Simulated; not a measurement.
# CoO, PBE: a self-consistent calculation at fixed positions

Program: an electronic-structure code (development build), plane waves with its own PAW datasets. The cell is a known structure type with other elements put in, at an estimated volume. It was generated, and needn't be a real material.

## Input

Lengths are in Å, energies in eV and positions fractional. Keys for the starting density, mixing and convergence are left out.

```yaml
crystal:
  lattice:
    - [0.0, 2.14670902, 2.14670902]
    - [2.14670902, 0.0, 2.14670902]
    - [2.14670902, 2.14670902, 0.0]
  atoms:
    - { symbol: Co, position: [0.0, 0.0, 0.0], spin: 3.0 }
    - { symbol: O, position: [0.5, 0.5, 0.5] }
kpoints:
  mp_grid: { grid: [7, 7, 7], shift: [0.0, 0.0, 0.0] }
magnetization:
  spin_polarized: true
scf:
  occupations: { method: fermi_dirac, width: 0.0176 }
hamiltonian:
  pseudopotentials: { kind: paw }
  xc: pbe
basis:
  ecutwfc: 420
```

## Result

- Free energy: -5692.0925 eV per cell, -2846.0463 eV per atom (its zero depends on the PAW datasets)
- Energy extrapolated to zero smearing: -5692.0908 eV per cell
- Valence electrons: 23
- k-points at the start of the run: 20
- Spin: collinear
- Total spin moment of the cell: about 3.0 μB

Electrons near each atom are the smooth valence density's integral over a sphere (radii in Å: Co 1.39, O 0.95). The spheres may overlap, only waves up to 11 Å⁻¹ are summed, and the values aren't ionic charges. The spin moments are the program's own, from other spheres that don't overlap.

| Atom | Electrons | Spin moment, μB |
|---|---|---|
| Co 1 | 16.45 | 2.54 |
| O 2 | 5.71 | 0.34 |

Long-wave Fourier components of the smooth valence density, as its integral over the cell times exp(-iG·r), in electrons:

| h k l | d, Å | Re | Im |
|---|---|---|---|
| 0 0 1 | 2.479 | 7.37 | 0.00 |
| 0 1 0 | 2.479 | 7.37 | 0.00 |
| 1 0 0 | 2.479 | 7.37 | 0.00 |
| 1 1 1 | 2.479 | 7.37 | 0.00 |
| 0 1 1 | 2.147 | 13.4 | 0.00 |
| 1 0 1 | 2.147 | 13.4 | 0.00 |
| 1 1 0 | 2.147 | 13.4 | 0.00 |
| 0 1 -1 | 1.518 | 9.09 | 0.00 |
| 1 0 -1 | 1.518 | 9.09 | 0.00 |
| 1 1 2 | 1.518 | 9.09 | 0.00 |
| 1 2 1 | 1.518 | 9.09 | 0.00 |
| 1 -1 0 | 1.518 | 9.09 | 0.00 |
| 2 1 1 | 1.518 | 9.09 | 0.00 |
| 0 1 2 | 1.294 | 4.58 | 0.00 |

This state isn't known to be the ground state.
